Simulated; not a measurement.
# P2ZrH2O6, PBE: a self-consistent calculation at fixed positions

Program: an electronic-structure code (development build), plane waves with its own PAW datasets. The cell is a slab in vacuum. It was generated, and needn't be a real material.

## Input

Lengths are in Å, energies in eV and positions fractional. Keys for the starting density, mixing and convergence are left out.

```yaml
crystal:
  lattice:
    - [7.536936, 0.0, 0.0]
    - [2.03785, 5.234409, 0.0]
    - [0.0, 0.0, 19.98922256]
  atoms:
    - { symbol: P, position: [0.181934, 0.235418, 0.45885756] }
    - { symbol: P, position: [0.545168, 0.54729, 0.47035177] }
    - { symbol: Zr, position: [0.852763, 0.904536, 0.47456883] }
    - { symbol: H, position: [0.361299, 0.166031, 0.50610019] }
    - { symbol: H, position: [0.39279, 0.627336, 0.42522914] }
    - { symbol: O, position: [0.069937, 0.060642, 0.47306322] }
    - { symbol: O, position: [0.858214, 0.90984, 0.57477086] }
    - { symbol: O, position: [0.11264, 0.521831, 0.47275232] }
    - { symbol: O, position: [0.665348, 0.727297, 0.46232774] }
    - { symbol: O, position: [0.497993, 0.558656, 0.5440308] }
    - { symbol: O, position: [0.658023, 0.273428, 0.46426416] }
kpoints:
  mp_grid: { grid: [3, 4, 1], shift: [0.5, 0.0, 0.0] }
magnetization:
  spin_polarized: false
scf:
  occupations: { method: gaussian, width: 0.017 }
  lower_state_search: "off"
hamiltonian:
  pseudopotentials: { kind: paw }
  xc: pbe
efield:
  axis: 3
  dipole_correction: true
  amplitude: 0.128
basis:
  ecutwfc: 420
```

## Result

- Free energy: -9131.4651 eV per cell, -830.1332 eV per atom (its zero depends on the PAW datasets)
- Energy extrapolated to zero smearing: -9131.4650 eV per cell
- Valence electrons: 60
- k-points at the start of the run: 7
- Spin: not polarised

Electrons near each atom are the smooth valence density's integral over a sphere (radii in Å: P 1.39, Zr 1.40, H 0.66, O 0.95). The spheres may overlap, only waves up to 11 Å⁻¹ are summed, and the values aren't ionic charges.

| Atom | Electrons |
|---|---|
| P 1 | 7.03 |
| P 2 | 8.93 |
| Zr 3 | 10.28 |
| H 4 | 0.59 |
| H 5 | 0.77 |
| O 6 | 5.84 |
| O 7 | 5.38 |
| O 8 | 5.80 |
| O 9 | 5.88 |
| O 10 | 5.77 |
| O 11 | 6.00 |

Long-wave Fourier components of the smooth valence density, as its integral over the cell times exp(-iG·r), in electrons:

| h k l | d, Å | Re | Im |
|---|---|---|---|
| 0 0 1 | 19.989 | -57.3 | -4.59 |
| 0 0 2 | 9.995 | 49.9 | 8.98 |
| 1 0 0 | 7.023 | 3.76 | 12.3 |
| 0 0 3 | 6.663 | -39.2 | -13.0 |
| 1 0 1 | 6.626 | -4.13 | -12.1 |
| 1 0 -1 | 6.626 | -3.08 | -11.1 |
| 1 0 2 | 5.747 | 3.77 | 10.9 |
| 1 0 -2 | 5.747 | 2.60 | 8.37 |
| 0 1 0 | 5.234 | 1.76 | 6.35 |
| 1 1 0 | 5.196 | 7.05 | 7.93 |
| 0 1 1 | 5.064 | -3.16 | -5.13 |
| 0 1 -1 | 5.064 | 0.15 | -6.61 |
| 1 1 1 | 5.029 | -8.33 | -5.98 |
| 1 1 -1 | 5.029 | -5.03 | -8.76 |

This state isn't known to be the ground state.
